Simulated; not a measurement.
# Cd2F4Rh2LaSn2, r2SCAN: a self-consistent calculation at fixed positions

Program: an electronic-structure code (development build), plane waves with its own PAW datasets. The cell is a stack of two films. It was generated, and needn't be a real material.

## Input

Lengths are in Å, energies in eV and positions fractional. Keys for the starting density, mixing and convergence are left out.

```yaml
crystal:
  lattice:
    - [4.147541, -0.006036, -0.033904]
    - [-0.006036, 4.156941, 0.001867]
    - [-0.096803, 0.00533, 11.967956]
  atoms:
    - { symbol: Cd, position: [0.883414, 0.749315, 0.049888] }
    - { symbol: Cd, position: [0.397371, 0.288061, 0.251514] }
    - { symbol: F, position: [0.410611, 0.770704, 0.14445] }
    - { symbol: F, position: [0.920018, 0.261388, 0.346697] }
    - { symbol: F, position: [0.903723, 0.279558, 0.156374] }
    - { symbol: F, position: [0.396964, 0.775519, 0.351878] }
    - { symbol: Rh, position: [0.666137, 0.532707, 0.746229] }
    - { symbol: Rh, position: [0.180984, 0.01628, 0.745788] }
    - { symbol: La, position: [0.681173, 0.042502, 0.47833] }
    - { symbol: Sn, position: [0.220101, 0.550108, 0.614036] }
    - { symbol: Sn, position: [0.676539, 0.030295, 0.890091] }
kpoints:
  mp_grid: { grid: [4, 4, 2], shift: [0.5, 0.0, 0.0] }
magnetization:
  spin_polarized: false
scf:
  occupations: { method: fermi_dirac }
  lower_state_search: "off"
hamiltonian:
  pseudopotentials: { kind: paw }
  xc: r2scan
basis:
  ecutwfc: 500
```

## Result

- Free energy: -50951.8752 eV per cell, -4631.9887 eV per atom (its zero depends on the PAW datasets)
- Energy extrapolated to zero smearing: -50951.7972 eV per cell
- Valence electrons: 141
- k-points at the start of the run: 16
- Spin: not polarised

Electrons near each atom are the smooth valence density's integral over a sphere (radii in Å: Cd 1.40, F 0.96, Rh 1.40, La 1.40, Sn 1.40). The spheres may overlap, only waves up to 11 Å⁻¹ are summed, and the values aren't ionic charges.

| Atom | Electrons |
|---|---|
| Cd 1 | 18.73 |
| Cd 2 | 18.50 |
| F 3 | 6.70 |
| F 4 | 6.79 |
| F 5 | 6.71 |
| F 6 | 6.75 |
| Rh 7 | 16.30 |
| Rh 8 | 16.27 |
| La 9 | 8.35 |
| Sn 10 | 12.63 |
| Sn 11 | 12.46 |

Long-wave Fourier components of the smooth valence density, as its integral over the cell times exp(-iG·r), in electrons:

| h k l | d, Å | Re | Im |
|---|---|---|---|
| 0 0 1 | 11.967 | 7.64 | 1.31 |
| 0 0 2 | 5.983 | -30.0 | -9.60 |
| 0 1 0 | 4.157 | 2.80 | 1.52 |
| 1 0 0 | 4.147 | -6.84 | 4.59 |
| 0 0 3 | 3.989 | 7.01 | -15.2 |
| 1 0 -1 | 3.938 | 12.5 | 13.6 |
| 0 1 1 | 3.928 | -4.36 | 15.9 |
| 0 1 -1 | 3.926 | 21.7 | 9.93 |
| 1 0 1 | 3.899 | 3.86 | 25.4 |
| 1 0 -2 | 3.435 | 29.2 | 33.3 |
| 0 1 2 | 3.415 | 22.1 | 43.7 |
| 0 1 -2 | 3.413 | -5.54 | 5.59 |
| 1 0 2 | 3.383 | 6.48 | 9.12 |
| 0 0 4 | 2.992 | 9.50 | -8.38 |

This state isn't known to be the ground state.
